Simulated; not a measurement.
# Ta3F9K2HgO2, r2SCAN: a self-consistent calculation at fixed positions

Program: an electronic-structure code (development build), plane waves with its own PAW datasets. The cell is a stack of two films. It was generated, and needn't be a real material.

## Input

Lengths are in Å, energies in eV and positions fractional. Keys for the starting density, mixing and convergence are left out.

```yaml
crystal:
  lattice:
    - [4.02211, 0.007961, -0.020164]
    - [-0.007961, -3.952024, 0.030697]
    - [-0.099099, -0.150867, 19.441294]
  atoms:
    - { symbol: Ta, position: [0.146306, 0.738977, 0.158336] }
    - { symbol: Ta, position: [0.208785, 0.710258, 0.361465] }
    - { symbol: Ta, position: [0.200484, 0.647949, 0.552355] }
    - { symbol: F, position: [0.19476, 0.685371, 0.044564] }
    - { symbol: F, position: [0.172868, 0.689964, 0.25241] }
    - { symbol: F, position: [0.215117, 0.761239, 0.457891] }
    - { symbol: F, position: [0.189809, 0.242507, 0.147862] }
    - { symbol: F, position: [0.153243, 0.255322, 0.364906] }
    - { symbol: F, position: [0.225492, 0.177964, 0.560227] }
    - { symbol: F, position: [0.659712, 0.654215, 0.150405] }
    - { symbol: F, position: [0.665539, 0.650404, 0.36003] }
    - { symbol: F, position: [0.724201, 0.664761, 0.548396] }
    - { symbol: K, position: [0.034553, 0.322913, 0.92875] }
    - { symbol: K, position: [0.001471, 0.280418, 0.695533] }
    - { symbol: Hg, position: [0.53727, 0.801319, 0.813097] }
    - { symbol: O, position: [0.552571, 0.82562, 0.715416] }
    - { symbol: O, position: [0.560557, 0.880345, 0.91405] }
kpoints:
  mp_grid: { grid: [5, 5, 1], shift: [0.5, 0.0, 0.5] }
magnetization:
  spin_polarized: false
scf:
  occupations: { method: fermi_dirac }
  lower_state_search: "off"
hamiltonian:
  pseudopotentials: { kind: paw }
  xc: r2scan
basis:
  ecutwfc: 500
```

## Result

- Free energy: -55170.6347 eV per cell, -3245.3315 eV per atom (its zero depends on the PAW datasets)
- Energy extrapolated to zero smearing: -55170.4410 eV per cell
- Valence electrons: 152
- k-points at the start of the run: 13
- Spin: not polarised

Electrons near each atom are the smooth valence density's integral over a sphere (radii in Å: Ta 1.40, F 0.96, K 1.40, Hg 1.40, O 0.95). The spheres may overlap, only waves up to 11 Å⁻¹ are summed, and the values aren't ionic charges.

| Atom | Electrons |
|---|---|
| Ta 1 | 11.68 |
| Ta 2 | 12.19 |
| Ta 3 | 11.96 |
| F 4 | 6.66 |
| F 5 | 6.86 |
| F 6 | 6.91 |
| F 7 | 6.82 |
| F 8 | 6.88 |
| F 9 | 6.86 |
| F 10 | 6.80 |
| F 11 | 6.85 |
| F 12 | 6.82 |
| K 13 | 7.85 |
| K 14 | 7.87 |
| Hg 15 | 18.96 |
| O 16 | 5.64 |
| O 17 | 5.55 |

Long-wave Fourier components of the smooth valence density, as its integral over the cell times exp(-iG·r), in electrons:

| h k l | d, Å | Re | Im |
|---|---|---|---|
| 0 0 1 | 19.439 | -10.8 | -4.78 |
| 0 0 2 | 9.719 | -5.16 | 2.97 |
| 0 0 3 | 6.480 | -19.9 | -3.16 |
| 0 0 4 | 4.860 | -20.5 | -8.88 |
| 1 0 0 | 4.022 | 3.18 | -34.7 |
| 0 1 0 | 3.952 | -12.3 | 49.1 |
| 1 0 -1 | 3.946 | 15.9 | 30.8 |
| 1 0 1 | 3.931 | -29.1 | -10.1 |
| 0 0 5 | 3.888 | 4.78 | 43.7 |
| 0 1 1 | 3.884 | 13.7 | 12.4 |
| 0 1 -1 | 3.861 | -0.58 | -17.8 |
| 1 0 -2 | 3.730 | 17.7 | 4.00 |
| 1 0 2 | 3.703 | 4.73 | -24.6 |
| 0 1 2 | 3.681 | -13.7 | 0.57 |

This state isn't known to be the ground state.
